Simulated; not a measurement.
# O6W2LiMg, PBE: a self-consistent calculation at fixed positions

Program: an electronic-structure code (development build), plane waves with its own PAW datasets. The system is an isolated atom, molecule or cluster in a periodic box.

## Input

Lengths are in Å, energies in eV and positions fractional. Keys for the starting density, mixing and convergence are left out.

```yaml
crystal:
  lattice:
    - [18.572781, 0.0, 0.0]
    - [0.0, 18.572781, 0.0]
    - [0.0, 0.0, 18.572781]
  atoms:
    - { symbol: O, position: [0.5, 0.5, 0.5] }
    - { symbol: W, position: [0.577271296, 0.437917448, 0.5], spin: 1 }
    - { symbol: O, position: [0.577271296, 0.385632373, 0.424326512] }
    - { symbol: O, position: [0.577271296, 0.385632373, 0.575673488] }
    - { symbol: O, position: [0.654542592, 0.5, 0.5] }
    - { symbol: Li, position: [0.577271296, 0.587555994, 0.5] }
    - { symbol: Mg, position: [0.42110457, 0.509128381, 0.41345667] }
    - { symbol: O, position: [0.42110457, 0.393661525, 0.402586827] }
    - { symbol: W, position: [0.42110457, 0.34137645, 0.326913339], spin: 1 }
    - { symbol: O, position: [0.42110457, 0.393661525, 0.251239851] }
kpoints:
  mp_grid: { grid: [1, 1, 1], shift: [0.0, 0.0, 0.0] }
magnetization:
  spin_polarized: true
scf:
  occupations: { method: methfessel_paxton, width: 0.0565 }
hamiltonian:
  pseudopotentials: { kind: paw }
  xc: pbe
basis:
  ecutwfc: 420
```

## Result

- Free energy: -26298.4841 eV per cell, -2629.8484 eV per atom (its zero depends on the PAW datasets)
- Energy extrapolated to zero smearing: -26298.4841 eV per cell
- Valence electrons: 77
- k-points at the start of the run: 1
- Spin: collinear
- Total spin moment of the cell: about 1.0 μB

Electrons near each atom are the smooth valence density's integral over a sphere (radii in Å: O 0.95, W 1.40, Li 1.40, Mg 1.40). The spheres may overlap, only waves up to 11 Å⁻¹ are summed, and the values aren't ionic charges. The spin moments are the program's own, from other spheres that don't overlap.

| Atom | Electrons | Spin moment, μB |
|---|---|---|
| O 1 | 5.73 | 0.03 |
| W 2 | 14.31 | 0.00 |
| O 3 | 5.78 | 0.01 |
| O 4 | 5.77 | 0.00 |
| O 5 | 5.66 | 0.00 |
| Li 6 | 2.49 | 0.00 |
| Mg 7 | 8.75 | 0.10 |
| O 8 | 5.78 | 0.01 |
| W 9 | 13.35 | 0.05 |
| O 10 | 5.69 | -0.01 |

Long-wave Fourier components of the smooth valence density, as its integral over the cell times exp(-iG·r), in electrons:

| h k l | d, Å | Re | Im |
|---|---|---|---|
| 0 0 1 | 18.573 | -58.8 | -26.3 |
| 0 1 0 | 18.573 | -62.9 | -30.3 |
| 1 0 0 | 18.573 | -65.6 | 1.79 |
| 0 1 1 | 13.133 | 34.9 | 37.4 |
| 0 1 -1 | 13.133 | 65.4 | 0.03 |
| 1 0 1 | 13.133 | 37.5 | 14.3 |
| 1 0 -1 | 13.133 | 62.3 | -31.3 |
| 1 1 0 | 13.133 | 50.5 | 22.5 |
| 1 -1 0 | 13.133 | 56.3 | -30.1 |
| 1 1 1 | 10.723 | -21.9 | -16.9 |
| 1 1 -1 | 10.723 | -65.8 | 1.08 |
| 1 -1 1 | 10.723 | -45.4 | 1.24 |
| 1 -1 -1 | 10.723 | -36.5 | 47.9 |
| 0 0 2 | 9.286 | 27.3 | 24.1 |

This state isn't known to be the ground state.
